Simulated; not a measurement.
# Cs2CdCl4, PBE0: a self-consistent calculation at fixed positions

Program: an electronic-structure code (development build), plane waves with its own PAW datasets. The cell matches entry 2310671 of the Crystallography Open Database, at 0.996 times its volume per atom.

## Input

Lengths are in Å, energies in eV and positions fractional. Keys for the starting density, mixing and convergence are left out.

```yaml
crystal:
  lattice:
    - [0.0, 5.252024, 0.0]
    - [5.252024, 0.0, 0.0]
    - [2.626012, 2.626012, -8.427203]
  atoms:
    - { symbol: Cs, position: [0.357, 0.357, 0.286] }
    - { symbol: Cs, position: [0.643, 0.643, 0.714] }
    - { symbol: Cd, position: [0.0, 0.0, 0.0] }
    - { symbol: Cl, position: [0.149, 0.149, 0.702] }
    - { symbol: Cl, position: [0.851, 0.851, 0.298] }
    - { symbol: Cl, position: [0.5, 0.0, 0.0] }
    - { symbol: Cl, position: [0.0, 0.5, 0.0] }
kpoints:
  mp_grid: { grid: [2, 2, 1], shift: [0, 0, 0] }
magnetization:
  spin_polarized: false
scf:
  occupations: { method: fermi_dirac }
hamiltonian:
  pseudopotentials: { kind: paw }
  xc: pbe0
basis:
  ecutwfc: 420
```

## Result

The hybrid ran on the mesh above. Its free energy and density were then corrected to a 4×4×2 mesh, by adding the change that a PBE run showed between the two meshes.

- Free energy: -23940.4336 eV per cell, -3420.0619 eV per atom (its zero depends on the PAW datasets)
- Valence electrons: 66
- k-points at the start of the run: 3
- Spin: not polarised

Electrons near each atom are the smooth valence density's integral over a sphere (radii in Å: Cs 1.40, Cd 1.40, Cl 1.28). The spheres may overlap, only waves up to 11 Å⁻¹ are summed, and the values aren't ionic charges.

| Atom | Electrons |
|---|---|
| Cs 1 | 6.68 |
| Cs 2 | 6.68 |
| Cd 3 | 18.64 |
| Cl 4 | 6.25 |
| Cl 5 | 6.25 |
| Cl 6 | 6.27 |
| Cl 7 | 6.27 |

Long-wave Fourier components of the smooth valence density, as its integral over the cell times exp(-iG·r), in electrons:

| h k l | d, Å | Re | Im |
|---|---|---|---|
| 0 0 1 | 8.427 | 24.5 | 0.00 |
| 0 1 0 | 5.014 | 16.3 | 0.00 |
| 0 1 1 | 5.014 | 16.3 | 0.00 |
| 1 0 0 | 5.014 | 16.3 | 0.00 |
| 1 0 1 | 5.014 | 16.3 | 0.00 |
| 0 0 2 | 4.214 | 8.63 | 0.00 |
| 0 1 2 | 3.837 | 14.4 | 0.00 |
| 0 1 -1 | 3.837 | 14.4 | 0.00 |
| 1 0 2 | 3.837 | 14.4 | 0.00 |
| 1 0 -1 | 3.837 | 14.4 | 0.00 |
| 1 1 1 | 3.714 | 23.6 | 0.00 |
| 1 -1 0 | 3.714 | 23.7 | 0.00 |
| 1 1 0 | 3.398 | 1.90 | 0.00 |
| 1 1 2 | 3.398 | 1.90 | 0.00 |

This state isn't known to be the ground state.
